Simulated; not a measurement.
# C2SbOsO6, PBE: a self-consistent calculation at fixed positions

Program: an electronic-structure code (development build), plane waves with its own PAW datasets. The cell is a known structure type with other elements put in, at an estimated volume. It was generated, and needn't be a real material.

## Input

Lengths are in Å, energies in eV and positions fractional. Keys for the starting density, mixing and convergence are left out.

```yaml
crystal:
  lattice:
    - [0.0, 3.57152903, 3.57152903]
    - [3.57152903, 0.0, 3.57152903]
    - [3.57152903, 3.57152903, 0.0]
  atoms:
    - { symbol: C, position: [0.25, 0.25, 0.25], spin: 0.0 }
    - { symbol: C, position: [0.75, 0.75, 0.75], spin: 0.0 }
    - { symbol: Sb, position: [0.5, 0.5, 0.5], spin: 0.0 }
    - { symbol: Os, position: [0.0, 0.0, 0.0], spin: 2.0 }
    - { symbol: O, position: [0.767, 0.233, 0.233], spin: 0.0 }
    - { symbol: O, position: [0.233, 0.767, 0.233], spin: 0.0 }
    - { symbol: O, position: [0.233, 0.767, 0.767], spin: 0.0 }
    - { symbol: O, position: [0.767, 0.233, 0.767], spin: 0.0 }
    - { symbol: O, position: [0.233, 0.233, 0.767], spin: 0.0 }
    - { symbol: O, position: [0.767, 0.767, 0.233], spin: 0.0 }
kpoints:
  mp_grid: { grid: [5, 5, 5], shift: [0.0, 0.0, 0.0] }
magnetization:
  spin_polarized: true
  magnetic_field: -359.45
scf:
  occupations: { method: gaussian, width: 0.1731 }
hamiltonian:
  pseudopotentials: { kind: paw }
  xc: pbe
basis:
  ecutwfc: 420
```

## Result

- Free energy: -21745.3192 eV per cell, -2174.5319 eV per atom (its zero depends on the PAW datasets)
- Energy extrapolated to zero smearing: -21745.2904 eV per cell
- Valence electrons: 75
- k-points at the start of the run: 63 (the crystal's symmetry wasn't imposed)
- Spin: collinear
- Total spin moment of the cell: about -0.1 μB

Electrons near each atom are the smooth valence density's integral over a sphere (radii in Å: C 1.06, Sb 1.40, Os 1.40, O 0.95). The spheres may overlap, only waves up to 11 Å⁻¹ are summed, and the values aren't ionic charges. The spin moments are the program's own, from other spheres that don't overlap.

| Atom | Electrons | Spin moment, μB |
|---|---|---|
| C 1 | 3.06 | 1.25 |
| C 2 | 3.07 | -1.27 |
| Sb 3 | 14.50 | 0.00 |
| Os 4 | 19.81 | -0.01 |
| O 5 | 6.07 | 0.00 |
| O 6 | 6.07 | 0.00 |
| O 7 | 6.07 | 0.00 |
| O 8 | 6.07 | 0.00 |
| O 9 | 6.07 | 0.00 |
| O 10 | 6.07 | 0.00 |

Long-wave Fourier components of the smooth valence density, as its integral over the cell times exp(-iG·r), in electrons:

| h k l | d, Å | Re | Im |
|---|---|---|---|
| 0 0 1 | 4.124 | 3.88 | 0.00 |
| 0 1 0 | 4.124 | 3.88 | 0.00 |
| 1 0 0 | 4.124 | 3.88 | 0.00 |
| 1 1 1 | 4.124 | 3.88 | 0.00 |
| 0 1 1 | 3.571 | 24.8 | 0.00 |
| 1 0 1 | 3.571 | 24.8 | 0.00 |
| 1 1 0 | 3.571 | 24.8 | 0.00 |
| 0 1 -1 | 2.526 | 10.7 | 0.00 |
| 1 0 -1 | 2.526 | 10.7 | 0.00 |
| 1 1 2 | 2.526 | 10.7 | 0.00 |
| 1 2 1 | 2.526 | 10.7 | 0.00 |
| 1 -1 0 | 2.526 | 10.7 | 0.00 |
| 2 1 1 | 2.526 | 10.7 | 0.00 |
| 0 1 2 | 2.154 | -1.32 | 0.00 |

This state isn't known to be the ground state.
